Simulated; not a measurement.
# Ti2O2Cl2, RPBE: a self-consistent calculation at fixed positions

Program: an electronic-structure code (development build), plane waves with its own PAW datasets. The cell is a known structure type with other elements put in, then strained and with its atoms displaced. It was generated, and needn't be a real material.

## Input

Lengths are in Å, energies in eV and positions fractional. Keys for the starting density, mixing and convergence are left out.

```yaml
crystal:
  lattice:
    - [3.591966, 0.000287, -0.00074]
    - [0.000265, 3.309691, -0.001668]
    - [-0.001667, -0.00408, 8.095055]
  atoms:
    - { symbol: Ti, position: [0.268331, 0.763734, 0.126706], spin: 1, spin_axis: [-0.00021, -0.0005, 1.0] }
    - { symbol: Ti, position: [0.730419, 0.269533, 0.886049], spin: -1, spin_axis: [-0.00021, -0.0005, 1.0] }
    - { symbol: O, position: [0.259303, 0.259631, 0.956625] }
    - { symbol: O, position: [0.712076, 0.803052, 0.053173] }
    - { symbol: Cl, position: [0.262504, 0.250245, 0.34847] }
    - { symbol: Cl, position: [0.740541, 0.750478, 0.673385] }
kpoints:
  mp_grid: { grid: [5, 5, 3], shift: [0.5, 0.0, 0.0] }
magnetization:
  noncollinear: true
  spin_orbit: false
scf:
  occupations: { method: fermi_dirac }
hamiltonian:
  pseudopotentials: { kind: paw }
  xc: rpbe
basis:
  ecutwfc: 420
```

## Result

- Free energy: -8320.5539 eV per cell, -1386.7590 eV per atom (its zero depends on the PAW datasets)
- Energy extrapolated to zero smearing: -8320.5110 eV per cell
- Valence electrons: 50
- k-points at the start of the run: 38
- Spin: spinor wavefunctions
- Total spin moment of the cell: about (0.0, 0.0, -2.0) μB

Electrons near each atom are the smooth valence density's integral over a sphere (radii in Å: Ti 1.40, O 0.95, Cl 1.28). The spheres may overlap, only waves up to 11 Å⁻¹ are summed, and the values aren't ionic charges. The spin moments are the program's own, under a smooth weight round each atom that overlaps its neighbours', so an atom can show some of a neighbour's spin and they needn't add up to the total.

| Atom | Electrons | Spin moment (x, y, z), μB |
|---|---|---|
| Ti 1 | 11.84 | 0.00, 0.00, -0.76 |
| Ti 2 | 11.78 | 0.00, 0.00, -0.77 |
| O 3 | 5.86 | 0.00, 0.00, -0.17 |
| O 4 | 5.90 | 0.00, 0.00, -0.17 |
| Cl 5 | 6.28 | 0.00, 0.00, -0.03 |
| Cl 6 | 6.31 | 0.00, 0.00, -0.03 |

Long-wave Fourier components of the smooth valence density, as its integral over the cell times exp(-iG·r), in electrons:

| h k l | d, Å | Re | Im |
|---|---|---|---|
| 0 0 1 | 8.095 | 20.2 | -0.52 |
| 0 0 2 | 4.048 | 5.12 | 0.03 |
| 1 0 0 | 3.592 | -4.05 | -0.15 |
| 0 1 0 | 3.310 | 1.01 | -0.23 |
| 1 0 -1 | 3.284 | 12.1 | 0.30 |
| 1 0 1 | 3.283 | -16.9 | 1.02 |
| 0 1 -1 | 3.065 | -5.53 | 1.35 |
| 0 1 1 | 3.062 | 7.35 | -1.89 |
| 0 0 3 | 2.698 | 2.50 | -0.68 |
| 1 0 -2 | 2.687 | 2.50 | -0.42 |
| 1 0 2 | 2.686 | -4.27 | 0.34 |
| 0 1 -2 | 2.563 | -21.1 | 0.17 |
| 0 1 2 | 2.561 | 22.5 | -4.40 |
| 1 1 0 | 2.434 | -0.41 | -0.35 |

This state isn't known to be the ground state.
